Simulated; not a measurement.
# Sr2CoO4, PBEsol +U: a self-consistent calculation at fixed positions

Program: an electronic-structure code (development build), plane waves with its own PAW datasets. The cell is a known structure type with other elements put in, at an estimated volume. It was generated, and needn't be a real material.

## Input

Lengths are in Å, energies in eV and positions fractional. Keys for the starting density, mixing and convergence are left out.

```yaml
crystal:
  lattice:
    - [0.0, 3.76716085, 0.0]
    - [3.76716085, 0.0, 0.0]
    - [1.88357993, 1.88357993, -6.17011275]
  atoms:
    - { symbol: Sr, position: [0.35538, 0.35538, 0.28924] }
    - { symbol: Sr, position: [0.64462, 0.64462, 0.71076] }
    - { symbol: Co, position: [0.0, 0.0, 0.0] }
    - { symbol: O, position: [0.5, 0.0, 0.0] }
    - { symbol: O, position: [0.0, 0.5, 0.0] }
    - { symbol: O, position: [0.1579, 0.1579, 0.6842] }
    - { symbol: O, position: [0.8421, 0.8421, 0.3158] }
kpoints:
  mp_grid: { grid: [5, 5, 3], shift: [0.0, 0.0, 0.0] }
magnetization:
  spin_polarized: false
scf:
  occupations: { method: tetrahedron }
  lower_state_search: "off"
hamiltonian:
  pseudopotentials: { kind: paw }
  xc: pbesol
  hubbard:
    projectors: all-electron-ortho-atomic
    sites: [{ species: Co, l: d, u_eff: 6.56 }]
basis:
  ecutwfc: 420
```

## Result

- Free energy: -14321.0693 eV per cell, -2045.8670 eV per atom (its zero depends on the PAW datasets)
- Valence electrons: 61
- k-points at the start of the run: 24
- Spin: not polarised

Electrons near each atom are the smooth valence density's integral over a sphere (radii in Å: Sr 1.40, Co 1.39, O 0.95). The spheres may overlap, only waves up to 11 Å⁻¹ are summed, and the values aren't ionic charges.

| Atom | Electrons |
|---|---|
| Sr 1 | 8.17 |
| Sr 2 | 8.17 |
| Co 3 | 17.96 |
| O 4 | 5.66 |
| O 5 | 5.66 |
| O 6 | 5.60 |
| O 7 | 5.60 |

Eigenvalues of the Hubbard occupation matrices (for one spin):

- Co 3 3d: 0.30 0.37 0.98 0.99 1.00

Long-wave Fourier components of the smooth valence density, as its integral over the cell times exp(-iG·r), in electrons:

| h k l | d, Å | Re | Im |
|---|---|---|---|
| 0 0 1 | 6.170 | 18.4 | 0.00 |
| 0 1 1 | 3.603 | 11.9 | 0.00 |
| 1 0 1 | 3.603 | 11.9 | 0.00 |
| 0 1 0 | 3.603 | 11.9 | 0.00 |
| 1 0 0 | 3.603 | 11.9 | 0.00 |
| 0 0 2 | 3.085 | 6.89 | 0.00 |
| 0 1 2 | 2.778 | 11.2 | 0.00 |
| 0 1 -1 | 2.778 | 11.2 | 0.00 |
| 1 0 2 | 2.778 | 11.2 | 0.00 |
| 1 0 -1 | 2.778 | 11.2 | 0.00 |
| 1 1 1 | 2.664 | 19.7 | 0.00 |
| 1 -1 0 | 2.664 | 19.7 | 0.00 |
| 1 -1 1 | 2.446 | -1.36 | 0.00 |
| 1 -1 -1 | 2.446 | -1.36 | 0.00 |

This state isn't known to be the ground state.
